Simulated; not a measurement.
# SrAsCu4, PBE: a self-consistent calculation at fixed positions

Program: an electronic-structure code (development build), plane waves with its own PAW datasets. The cell is a crystal's, with a point defect. It was generated, and needn't be a real material.

## Input

Lengths are in Å, energies in eV and positions fractional. Keys for the starting density, mixing and convergence are left out.

```yaml
crystal:
  lattice:
    - [2.168015, 3.766788, 0.046604]
    - [-2.135213, 3.74785, 0.068645]
    - [-0.051929, -2.381121, 7.980694]
  atoms:
    - { symbol: Sr, position: [0.023882, 0.962657, 0.982884] }
    - { symbol: As, position: [0.237311, 0.254706, 0.723538] }
    - { symbol: Cu, position: [0.092441, 0.132503, 0.430467] }
    - { symbol: Cu, position: [0.860361, 0.893097, 0.544563] }
    - { symbol: Cu, position: [0.412944, 0.451984, 0.317702] }
    - { symbol: Cu, position: [0.500809, 0.605646, 0.640097] }
kpoints:
  mp_grid: { grid: [5, 5, 3], shift: [0.5, 0.0, 0.0] }
magnetization:
  spin_polarized: false
scf:
  occupations: { method: fermi_dirac }
  lower_state_search: "off"
hamiltonian:
  pseudopotentials: { kind: paw }
  xc: pbe
basis:
  ecutwfc: 420
```

## Result

- Free energy: -34900.7911 eV per cell, -5816.7985 eV per atom (its zero depends on the PAW datasets)
- Energy extrapolated to zero smearing: -34900.7525 eV per cell
- Valence electrons: 101
- k-points at the start of the run: 38
- Spin: not polarised

Electrons near each atom are the smooth valence density's integral over a sphere (radii in Å: Sr 1.40, As 1.40, Cu 1.40). The spheres may overlap, only waves up to 11 Å⁻¹ are summed, and the values aren't ionic charges.

| Atom | Electrons |
|---|---|
| Sr 1 | 7.99 |
| As 2 | 14.12 |
| Cu 3 | 18.58 |
| Cu 4 | 18.48 |
| Cu 5 | 18.24 |
| Cu 6 | 18.58 |

Long-wave Fourier components of the smooth valence density, as its integral over the cell times exp(-iG·r), in electrons:

| h k l | d, Å | Re | Im |
|---|---|---|---|
| 0 0 1 | 8.016 | -46.9 | 9.54 |
| 0 0 2 | 4.008 | 4.97 | -2.29 |
| 1 0 0 | 3.707 | 0.58 | -16.9 |
| 1 1 -1 | 3.694 | -15.2 | 12.4 |
| 0 1 0 | 3.689 | 0.67 | -6.81 |
| 1 1 0 | 3.617 | 19.8 | 2.22 |
| 1 0 -1 | 3.572 | 2.60 | 1.68 |
| 0 1 -1 | 3.529 | 6.38 | -3.31 |
| 0 1 1 | 3.198 | -10.3 | 2.93 |
| 1 0 1 | 3.190 | -4.36 | -0.73 |
| 1 1 -2 | 3.142 | 6.21 | -3.43 |
| 1 1 1 | 3.006 | -0.20 | -9.50 |
| 1 0 -2 | 2.947 | 15.4 | 7.95 |
| 0 1 -2 | 2.908 | 10.0 | 8.91 |

This state isn't known to be the ground state.
